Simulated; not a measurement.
# NaBr6YCs2Cl, r2SCAN: a self-consistent calculation at fixed positions

Program: an electronic-structure code (development build), plane waves with its own PAW datasets. The cell is a crystal's, with a point defect. It was generated, and needn't be a real material.

## Input

Lengths are in Å, energies in eV and positions fractional. Keys for the starting density, mixing and convergence are left out.

```yaml
crystal:
  lattice:
    - [-0.014881, 6.284068, 6.247447]
    - [5.782449, 0.108838, 6.123728]
    - [5.589481, 5.967381, 0.301806]
  atoms:
    - { symbol: Na, position: [0.487286, 0.488364, 0.519749] }
    - { symbol: Br, position: [0.742637, 0.233279, 0.257068] }
    - { symbol: Br, position: [0.24394, 0.752415, 0.253544] }
    - { symbol: Br, position: [0.241928, 0.752497, 0.744532] }
    - { symbol: Br, position: [0.732345, 0.245761, 0.769067] }
    - { symbol: Br, position: [0.251436, 0.240484, 0.764896] }
    - { symbol: Br, position: [0.737166, 0.751401, 0.256086] }
    - { symbol: "Y", position: [0.005281, 0.991719, 0.001786] }
    - { symbol: Cs, position: [0.250323, 0.256105, 0.242422] }
    - { symbol: Cs, position: [0.742424, 0.747275, 0.757449] }
    - { symbol: Cl, position: [0.3214, 0.691801, 0.986036] }
kpoints:
  mp_grid: { grid: [3, 3, 3], shift: [0.5, 0.0, 0.5] }
magnetization:
  spin_polarized: false
scf:
  occupations: { method: fermi_dirac }
  lower_state_search: "off"
hamiltonian:
  pseudopotentials: { kind: paw }
  xc: r2scan
basis:
  ecutwfc: 500
```

## Result

- Free energy: -34576.6755 eV per cell, -3143.3341 eV per atom (its zero depends on the PAW datasets)
- Energy extrapolated to zero smearing: -34576.6258 eV per cell
- Valence electrons: 87
- k-points at the start of the run: 14
- Spin: not polarised

Electrons near each atom are the smooth valence density's integral over a sphere (radii in Å: Na 1.40, Br 1.40, Y 1.40, Cs 1.40, Cl 1.28). The spheres may overlap, only waves up to 11 Å⁻¹ are summed, and the values aren't ionic charges.

| Atom | Electrons |
|---|---|
| Na 1 | 8.21 |
| Br 2 | 6.12 |
| Br 3 | 6.32 |
| Br 4 | 6.33 |
| Br 5 | 6.08 |
| Br 6 | 6.09 |
| Br 7 | 6.08 |
| Y 8 | 8.67 |
| Cs 9 | 6.66 |
| Cs 10 | 6.67 |
| Cl 11 | 6.63 |

Long-wave Fourier components of the smooth valence density, as its integral over the cell times exp(-iG·r), in electrons:

| h k l | d, Å | Re | Im |
|---|---|---|---|
| 1 0 0 | 7.002 | -3.11 | -6.37 |
| 1 1 1 | 6.980 | 6.61 | -0.07 |
| 0 1 0 | 6.835 | -0.34 | 5.51 |
| 0 0 1 | 6.535 | 7.77 | 1.38 |
| 1 0 1 | 6.057 | 12.9 | -6.38 |
| 1 1 0 | 6.021 | 20.6 | 2.03 |
| 0 1 1 | 5.689 | 12.3 | 3.52 |
| 2 1 1 | 4.431 | 13.0 | -3.34 |
| 1 -1 0 | 4.225 | 11.6 | 2.69 |
| 1 2 1 | 4.203 | 13.2 | 4.41 |
| 0 1 -1 | 4.126 | 13.4 | 5.30 |
| 1 1 2 | 4.072 | 19.7 | -0.97 |
| 1 0 -1 | 4.070 | 12.0 | -2.60 |
| 2 0 1 | 3.730 | -4.21 | 2.46 |

This state isn't known to be the ground state.
